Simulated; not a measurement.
# Gd6CrSb2, PBE: a self-consistent calculation at fixed positions

Program: an electronic-structure code (development build), plane waves with its own PAW datasets. The cell is a known structure type with other elements put in, at an estimated volume. It was generated, and needn't be a real material.

## Input

Lengths are in Å, energies in eV and positions fractional. Keys for the starting density, mixing and convergence are left out.

```yaml
crystal:
  lattice:
    - [8.41588857, 0.0, 0.0]
    - [-4.20794428, 7.28837828, 0.0]
    - [0.0, 0.0, 4.32554855]
  atoms:
    - { symbol: Gd, position: [0.236, 0.0, 0.0], spin: 7.0 }
    - { symbol: Gd, position: [0.764, 0.764, 0.0], spin: 7.0 }
    - { symbol: Gd, position: [0.0, 0.236, 0.0], spin: 7.0 }
    - { symbol: Gd, position: [0.597, 0.0, 0.5], spin: 7.0 }
    - { symbol: Gd, position: [0.403, 0.403, 0.5], spin: 7.0 }
    - { symbol: Gd, position: [0.0, 0.597, 0.5], spin: 7.0 }
    - { symbol: Cr, position: [0.0, 0.0, 0.5], spin: 3.0 }
    - { symbol: Sb, position: [0.3333, 0.6667, 0.0] }
    - { symbol: Sb, position: [0.6667, 0.3333, 0.0] }
kpoints:
  mp_grid: { grid: [3, 3, 4], shift: [0.0, 0.0, 0.0] }
magnetization:
  spin_polarized: true
scf:
  occupations: { method: gaussian, width: 0.1767 }
hamiltonian:
  pseudopotentials: { kind: paw }
  xc: pbe
basis:
  ecutwfc: 420
```

## Result

- Free energy: -72344.8307 eV per cell, -8038.3145 eV per atom (its zero depends on the PAW datasets)
- Energy extrapolated to zero smearing: -72344.7647 eV per cell
- Valence electrons: 152
- k-points at the start of the run: 19 (the crystal's symmetry wasn't imposed)
- Spin: collinear
- Total spin moment of the cell: about 43.5 μB

Electrons near each atom are the smooth valence density's integral over a sphere (radii in Å: Gd 1.40, Cr 1.40, Sb 1.40). The spheres may overlap, only waves up to 11 Å⁻¹ are summed, and the values aren't ionic charges. The spin moments are the program's own, from other spheres that don't overlap.

| Atom | Electrons | Spin moment, μB |
|---|---|---|
| Gd 1 | 15.77 | 7.21 |
| Gd 2 | 15.77 | 7.21 |
| Gd 3 | 15.77 | 7.21 |
| Gd 4 | 15.65 | 7.30 |
| Gd 5 | 15.64 | 7.30 |
| Gd 6 | 15.65 | 7.30 |
| Cr 7 | 13.20 | -2.96 |
| Sb 8 | 13.21 | -0.05 |
| Sb 9 | 13.21 | -0.05 |

Long-wave Fourier components of the smooth valence density, as its integral over the cell times exp(-iG·r), in electrons:

| h k l | d, Å | Re | Im |
|---|---|---|---|
| 0 1 0 | 7.288 | 8.18 | 0.00 |
| 1 0 0 | 7.288 | 8.18 | 0.00 |
| 1 -1 0 | 7.288 | 8.16 | 0.00 |
| 0 0 1 | 4.325 | 11.4 | 0.00 |
| 1 1 0 | 4.208 | 6.14 | 3.46 |
| 1 -2 0 | 4.208 | 6.14 | 3.46 |
| 2 -1 0 | 4.208 | 6.14 | -3.46 |
| 0 1 1 | 3.720 | 1.07 | 0.00 |
| 0 1 -1 | 3.720 | 1.07 | 0.00 |
| 1 0 1 | 3.720 | 1.07 | 0.00 |
| 1 0 -1 | 3.720 | 1.07 | 0.00 |
| 1 -1 1 | 3.720 | 1.06 | 0.00 |
| 1 -1 -1 | 3.720 | 1.06 | 0.00 |
| 0 2 0 | 3.644 | 8.75 | 0.00 |

This state isn't known to be the ground state.
